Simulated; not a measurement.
# Sr2CuBrN2, B3LYP5: a self-consistent calculation at fixed positions

Program: an electronic-structure code (development build), plane waves with its own PAW datasets. The cell is a known structure type with other elements put in, then strained and with its atoms displaced. It was generated, and needn't be a real material.

## Input

Lengths are in Å, energies in eV and positions fractional. Keys for the starting density, mixing and convergence are left out.

```yaml
crystal:
  lattice:
    - [1.961388, 3.397324, 0.001457]
    - [-1.961753, 3.397535, 0.002006]
    - [-1.962928, 1.137302, 9.270894]
  atoms:
    - { symbol: Sr, position: [0.73718, 0.448096, 0.244969] }
    - { symbol: Sr, position: [0.204231, 0.570429, 0.746003] }
    - { symbol: Cu, position: [0.482257, 0.987929, 0.506376], spin: 1.0 }
    - { symbol: Br, position: [0.000254, 0.003525, 0.981303] }
    - { symbol: "N", position: [0.420051, 0.136404, 0.298699] }
    - { symbol: "N", position: [0.577548, 0.856491, 0.682463] }
kpoints:
  mp_grid: { grid: [5, 6, 2], shift: [0, 0, 0] }
magnetization:
  spin_polarized: true
scf:
  occupations: { method: fermi_dirac }
hamiltonian:
  pseudopotentials: { kind: paw }
  xc: b3lyp5
basis:
  ecutwfc: 420
```

## Result

- Free energy: -17294.6157 eV per cell, -2882.4359 eV per atom (its zero depends on the PAW datasets)
- Energy extrapolated to zero smearing: -17294.6156 eV per cell
- Valence electrons: 56
- k-points at the start of the run: 32
- Spin: collinear
- Total spin moment of the cell: about 2.0 μB

Electrons near each atom are the smooth valence density's integral over a sphere (radii in Å: Sr 1.40, Cu 1.40, Br 1.40, N 1.02). The spheres may overlap, only waves up to 11 Å⁻¹ are summed, and the values aren't ionic charges. The spin moments are the program's own, from other spheres that don't overlap.

| Atom | Electrons | Spin moment, μB |
|---|---|---|
| Sr 1 | 8.28 | 0.05 |
| Sr 2 | 8.32 | 0.04 |
| Cu 3 | 19.49 | 0.40 |
| Br 4 | 6.19 | 0.01 |
| N 5 | 4.80 | 0.62 |
| N 6 | 5.07 | 0.46 |

Long-wave Fourier components of the smooth valence density, as its integral over the cell times exp(-iG·r), in electrons:

| h k l | d, Å | Re | Im |
|---|---|---|---|
| 0 0 1 | 9.270 | -15.3 | 1.29 |
| 0 0 2 | 4.635 | 1.20 | -1.74 |
| 0 1 1 | 3.373 | -23.0 | -0.71 |
| 1 0 0 | 3.372 | -17.4 | -1.49 |
| 1 1 0 | 3.372 | -15.7 | -2.70 |
| 1 1 1 | 3.301 | 13.6 | 1.53 |
| 1 0 -1 | 3.300 | 13.9 | 0.03 |
| 0 1 0 | 3.300 | 13.6 | 1.74 |
| 0 0 3 | 3.090 | -5.53 | 3.97 |
| 0 1 2 | 3.054 | 26.7 | 0.61 |
| 1 0 1 | 3.053 | 25.9 | 3.22 |
| 1 1 -1 | 3.051 | 26.1 | 3.68 |
| 1 1 2 | 2.901 | -11.0 | -1.04 |
| 1 0 -2 | 2.899 | -9.99 | -3.90 |

This state isn't known to be the ground state.
